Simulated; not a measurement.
# Sn2S6Li4, r2SCAN: a self-consistent calculation at fixed positions

Program: an electronic-structure code (development build), plane waves with its own PAW datasets. The cell is a known structure type with other elements put in, at an estimated volume, with no exact symmetry. It was generated, and needn't be a real material.

## Input

Lengths are in Å, energies in eV and positions fractional. Keys for the starting density, mixing and convergence are left out.

```yaml
crystal:
  lattice:
    - [-0.03126916, 6.86694308, 0.08345693]
    - [5.91906348, -3.46061205, -0.04620832]
    - [3.77328769, -0.09440313, -6.28925482]
  atoms:
    - { symbol: Sn, position: [0.18366, 0.509876, 0.824234] }
    - { symbol: Sn, position: [0.305731, 0.465045, 0.343977] }
    - { symbol: S, position: [0.173293, 0.204417, 0.750174] }
    - { symbol: S, position: [0.028031, 0.216743, 0.230076] }
    - { symbol: S, position: [0.534218, 0.86016, 0.694759] }
    - { symbol: S, position: [0.339598, 0.900021, 0.216048] }
    - { symbol: S, position: [0.866201, 0.547415, 0.733774] }
    - { symbol: S, position: [0.717865, 0.55705, 0.236209] }
    - { symbol: Li, position: [0.507546, 0.126541, 0.826531] }
    - { symbol: Li, position: [0.613549, 0.103728, 0.334028] }
    - { symbol: Li, position: [0.795785, 0.756011, 0.901455] }
    - { symbol: Li, position: [0.975128, 0.783605, 0.369683] }
kpoints:
  mp_grid: { grid: [3, 4, 3], shift: [0.5, 0.5, 0.0] }
magnetization:
  spin_polarized: false
scf:
  occupations: { method: gaussian, width: 0.0182 }
  lower_state_search: "off"
hamiltonian:
  pseudopotentials: { kind: paw }
  xc: r2scan
basis:
  ecutwfc: 500
```

## Result

- Free energy: -18343.6714 eV per cell, -1528.6393 eV per atom (its zero depends on the PAW datasets)
- Energy extrapolated to zero smearing: -18343.6714 eV per cell
- Valence electrons: 76
- k-points at the start of the run: 18
- Spin: not polarised

Electrons near each atom are the smooth valence density's integral over a sphere (radii in Å: Sn 1.40, S 1.32, Li 1.40). The spheres may overlap, only waves up to 11 Å⁻¹ are summed, and the values aren't ionic charges.

| Atom | Electrons |
|---|---|
| Sn 1 | 12.55 |
| Sn 2 | 12.22 |
| S 3 | 5.39 |
| S 4 | 5.45 |
| S 5 | 5.57 |
| S 6 | 5.34 |
| S 7 | 5.40 |
| S 8 | 5.32 |
| Li 9 | 2.72 |
| Li 10 | 3.12 |
| Li 11 | 3.08 |
| Li 12 | 3.17 |

Long-wave Fourier components of the smooth valence density, as its integral over the cell times exp(-iG·r), in electrons:

| h k l | d, Å | Re | Im |
|---|---|---|---|
| 0 0 1 | 6.285 | -1.15 | 0.23 |
| 1 0 0 | 5.694 | 1.38 | -16.6 |
| 1 -1 0 | 5.669 | 0.15 | 14.7 |
| 0 1 1 | 5.592 | -1.96 | -1.36 |
| 0 1 0 | 5.060 | -17.5 | 0.40 |
| 1 -1 -1 | 5.057 | -0.70 | 5.99 |
| 1 0 1 | 4.933 | 4.14 | 6.02 |
| 1 0 -1 | 3.747 | 3.15 | -3.46 |
| 1 -1 1 | 3.682 | -5.10 | -7.85 |
| 0 1 2 | 3.639 | 9.83 | -11.4 |
| 2 -1 0 | 3.433 | 24.9 | -0.78 |
| 1 -2 -1 | 3.428 | 7.50 | -24.0 |
| 1 1 1 | 3.399 | -5.31 | -15.7 |
| 0 1 -1 | 3.215 | 2.28 | 2.21 |

This state isn't known to be the ground state.
